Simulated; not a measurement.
# BrI2NLi6, a composed functional: a self-consistent calculation at fixed positions

Program: an electronic-structure code (development build), plane waves with its own PAW datasets. The cell is strained, with displaced atoms. It was generated, and needn't be a real material.

## Input

Lengths are in Å, energies in eV and positions fractional. Keys for the starting density, mixing and convergence are left out.

```yaml
crystal:
  lattice:
    - [-0.005506, 4.679364, 4.404015]
    - [4.60099, -0.065743, 4.464251]
    - [4.717746, 4.856356, -0.182498]
  atoms:
    - { symbol: Br, position: [0.016862, 0.998135, 0.00826] }
    - { symbol: I, position: [0.750182, 0.766695, 0.755776] }
    - { symbol: I, position: [0.271891, 0.256958, 0.241572] }
    - { symbol: "N", position: [0.519694, 0.504447, 0.499406] }
    - { symbol: Li, position: [0.664601, 0.274195, 0.705743] }
    - { symbol: Li, position: [0.679903, 0.322133, 0.326727] }
    - { symbol: Li, position: [0.316372, 0.654025, 0.333475] }
    - { symbol: Li, position: [0.321137, 0.69648, 0.656941] }
    - { symbol: Li, position: [0.705279, 0.653842, 0.304998] }
    - { symbol: Li, position: [0.321162, 0.336643, 0.655439] }
kpoints:
  mp_grid: { grid: [4, 4, 3], shift: [0.0, 0.5, 0.5] }
magnetization:
  spin_polarized: false
scf:
  occupations: { method: fermi_dirac }
  lower_state_search: "off"
hamiltonian:
  pseudopotentials: { kind: paw }
  xc: { exchange: rpw86, correlation: lda }
basis:
  ecutwfc: 420
```

## Result

- Free energy: -19766.2408 eV per cell, -1976.6241 eV per atom (its zero depends on the PAW datasets)
- Energy extrapolated to zero smearing: -19766.2408 eV per cell
- Valence electrons: 64
- k-points at the start of the run: 24
- Spin: not polarised

Electrons near each atom are the smooth valence density's integral over a sphere (radii in Å: Br 1.40, I 1.40, N 1.02, Li 1.40). The spheres may overlap, only waves up to 11 Å⁻¹ are summed, and the values aren't ionic charges.

| Atom | Electrons |
|---|---|
| Br 1 | 6.11 |
| I 2 | 15.15 |
| I 3 | 15.15 |
| N 4 | 5.28 |
| Li 5 | 3.31 |
| Li 6 | 3.67 |
| Li 7 | 3.28 |
| Li 8 | 3.66 |
| Li 9 | 4.07 |
| Li 10 | 3.69 |

Long-wave Fourier components of the smooth valence density, as its integral over the cell times exp(-iG·r), in electrons:

| h k l | d, Å | Re | Im |
|---|---|---|---|
| 0 0 1 | 5.562 | -4.63 | -0.47 |
| 0 1 0 | 5.380 | -4.75 | -0.22 |
| 1 0 0 | 5.292 | -7.35 | 0.20 |
| 1 1 1 | 5.276 | -6.31 | -0.51 |
| 1 0 1 | 4.795 | -11.2 | 0.87 |
| 0 1 1 | 4.660 | -10.8 | 2.64 |
| 1 1 0 | 4.520 | -10.6 | 3.76 |
| 1 1 2 | 3.380 | 29.3 | -3.59 |
| 0 1 -1 | 3.377 | 29.5 | -2.94 |
| 1 -1 0 | 3.305 | 28.3 | -0.83 |
| 1 0 -1 | 3.287 | 28.4 | -1.08 |
| 2 1 1 | 3.207 | 27.3 | -6.76 |
| 1 2 1 | 3.204 | 27.4 | -4.22 |
| 1 0 2 | 2.937 | -2.11 | -1.32 |

This state isn't known to be the ground state.
